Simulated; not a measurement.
# Ni4Sb2Co5La, r2SCAN: a self-consistent calculation at fixed positions

Program: an electronic-structure code (development build), plane waves with its own PAW datasets. The cell is a stack of two films. It was generated, and needn't be a real material.

## Input

Lengths are in Å, energies in eV and positions fractional. Keys for the starting density, mixing and convergence are left out.

```yaml
crystal:
  lattice:
    - [3.844448, 0.012834, -0.015145]
    - [-0.018031, -5.405612, -0.001101]
    - [-0.035657, 0.001845, 9.015516]
  atoms:
    - { symbol: Ni, position: [0.120881, 0.12229, 0.31973] }
    - { symbol: Ni, position: [0.65698, 0.127763, 0.1065] }
    - { symbol: Ni, position: [0.151254, 0.410255, 0.110273] }
    - { symbol: Ni, position: [0.651424, 0.830827, 0.32025] }
    - { symbol: Sb, position: [0.139609, 0.819839, 0.117383] }
    - { symbol: Sb, position: [0.629013, 0.428905, 0.327009] }
    - { symbol: Co, position: [0.222639, 0.130689, 0.57221] }
    - { symbol: Co, position: [0.205369, 0.622929, 0.716801] }
    - { symbol: La, position: [0.179717, 0.107444, 0.874709] }
    - { symbol: Co, position: [0.672773, 0.362929, 0.642278] }
    - { symbol: Co, position: [0.672129, 0.86239, 0.638934] }
    - { symbol: Co, position: [0.674676, 0.605294, 0.874807] }
kpoints:
  mp_grid: { grid: [5, 4, 2], shift: [0.5, 0.0, 0.0] }
magnetization:
  spin_polarized: false
scf:
  occupations: { method: fermi_dirac }
  lower_state_search: "off"
hamiltonian:
  pseudopotentials: { kind: paw }
  xc: r2scan
basis:
  ecutwfc: 500
```

## Result

- Free energy: -68294.0332 eV per cell, -5691.1694 eV per atom (its zero depends on the PAW datasets)
- Energy extrapolated to zero smearing: -68293.7203 eV per cell
- Valence electrons: 198
- k-points at the start of the run: 22
- Spin: not polarised

Electrons near each atom are the smooth valence density's integral over a sphere (radii in Å: Ni 1.38, Sb 1.40, Co 1.39, La 1.40). The spheres may overlap, only waves up to 11 Å⁻¹ are summed, and the values aren't ionic charges.

| Atom | Electrons |
|---|---|
| Ni 1 | 18.06 |
| Ni 2 | 18.01 |
| Ni 3 | 18.05 |
| Ni 4 | 17.99 |
| Sb 5 | 13.64 |
| Sb 6 | 13.43 |
| Co 7 | 16.76 |
| Co 8 | 16.77 |
| La 9 | 8.49 |
| Co 10 | 16.76 |
| Co 11 | 16.62 |
| Co 12 | 16.52 |

Long-wave Fourier components of the smooth valence density, as its integral over the cell times exp(-iG·r), in electrons:

| h k l | d, Å | Re | Im |
|---|---|---|---|
| 0 0 1 | 9.015 | -4.46 | -8.12 |
| 0 1 0 | 5.405 | 4.74 | -7.63 |
| 0 1 -1 | 4.637 | 3.23 | 24.3 |
| 0 1 1 | 4.635 | -28.6 | -16.0 |
| 0 0 2 | 4.508 | -29.2 | -33.5 |
| 1 0 0 | 3.844 | -8.65 | 6.44 |
| 1 0 -1 | 3.546 | 12.0 | 3.81 |
| 1 0 1 | 3.526 | 7.37 | -13.3 |
| 0 1 -2 | 3.463 | 25.7 | -10.5 |
| 0 1 2 | 3.461 | -7.29 | -22.4 |
| 1 -1 0 | 3.143 | 19.5 | 4.10 |
| 1 1 0 | 3.123 | -10.8 | -13.4 |
| 0 0 3 | 3.005 | 32.7 | 1.88 |
| 1 -1 -1 | 2.973 | -30.8 | 9.07 |

This state isn't known to be the ground state.
